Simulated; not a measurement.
# Ge4Pt4Se3, PBE: a self-consistent calculation at fixed positions

Program: an electronic-structure code (development build), plane waves with its own PAW datasets. The cell is a crystal's, with a point defect. It was generated, and needn't be a real material.

## Input

Lengths are in Å, energies in eV and positions fractional. Keys for the starting density, mixing and convergence are left out.

```yaml
crystal:
  lattice:
    - [6.059673, -0.004613, 0.002881]
    - [-0.004657, 6.277903, 0.004163]
    - [0.00287, 0.004108, 6.033435]
  atoms:
    - { symbol: Ge, position: [0.372835, 0.170124, 0.635252] }
    - { symbol: Ge, position: [0.588021, 0.840246, 0.116757] }
    - { symbol: Ge, position: [0.105915, 0.110875, 0.079419] }
    - { symbol: Ge, position: [0.899977, 0.876461, 0.597833] }
    - { symbol: Pt, position: [0.023747, 0.716531, 0.995584] }
    - { symbol: Pt, position: [0.011667, 0.260546, 0.488974] }
    - { symbol: Pt, position: [0.466642, 0.752771, 0.510085] }
    - { symbol: Pt, position: [0.520962, 0.293194, 0.958636] }
    - { symbol: Se, position: [0.623762, 0.407613, 0.369055] }
    - { symbol: Se, position: [0.91446, 0.352803, 0.879659] }
    - { symbol: Se, position: [0.099557, 0.645902, 0.398055] }
kpoints:
  mp_grid: { grid: [3, 3, 3], shift: [0.5, 0.5, 0.0] }
magnetization:
  spin_polarized: true
scf:
  occupations: { method: cold, width: 0.093 }
hamiltonian:
  pseudopotentials: { kind: paw }
  xc: pbe
total_charge: 1
basis:
  ecutwfc: 420
```

## Result

- Free energy: -83692.4594 eV per cell, -7608.4054 eV per atom (its zero depends on the PAW datasets)
- Energy extrapolated to zero smearing: -83692.4592 eV per cell
- Valence electrons: 175
- k-points at the start of the run: 14
- Spin: collinear, with every site's spin moment under 0.01 μB

Electrons near each atom are the smooth valence density's integral over a sphere (radii in Å: Ge 1.40, Pt 1.40, Se 1.40). The spheres may overlap, only waves up to 11 Å⁻¹ are summed, and the values aren't ionic charges.

| Atom | Electrons |
|---|---|
| Ge 1 | 13.06 |
| Ge 2 | 12.41 |
| Ge 3 | 12.89 |
| Ge 4 | 12.92 |
| Pt 5 | 16.92 |
| Pt 6 | 17.08 |
| Pt 7 | 16.93 |
| Pt 8 | 16.96 |
| Se 9 | 14.99 |
| Se 10 | 15.27 |
| Se 11 | 15.30 |

Long-wave Fourier components of the smooth valence density, as its integral over the cell times exp(-iG·r), in electrons:

| h k l | d, Å | Re | Im |
|---|---|---|---|
| 0 1 0 | 6.278 | -6.38 | -7.45 |
| 1 0 0 | 6.060 | 14.5 | 1.47 |
| 0 0 1 | 6.033 | -9.52 | -2.53 |
| 1 -1 0 | 4.363 | -1.87 | -11.9 |
| 1 1 0 | 4.357 | -0.63 | -4.95 |
| 0 1 1 | 4.353 | 19.2 | -2.63 |
| 0 1 -1 | 4.347 | -11.0 | -16.5 |
| 1 0 1 | 4.278 | 4.67 | 11.1 |
| 1 0 -1 | 4.274 | 4.49 | 1.85 |
| 1 -1 -1 | 3.536 | -7.46 | -19.0 |
| 1 -1 1 | 3.535 | 3.47 | -17.1 |
| 1 1 1 | 3.535 | -11.1 | -0.46 |
| 1 1 -1 | 3.529 | 0.82 | 17.7 |
| 0 2 0 | 3.139 | -51.5 | 14.0 |

This state isn't known to be the ground state.
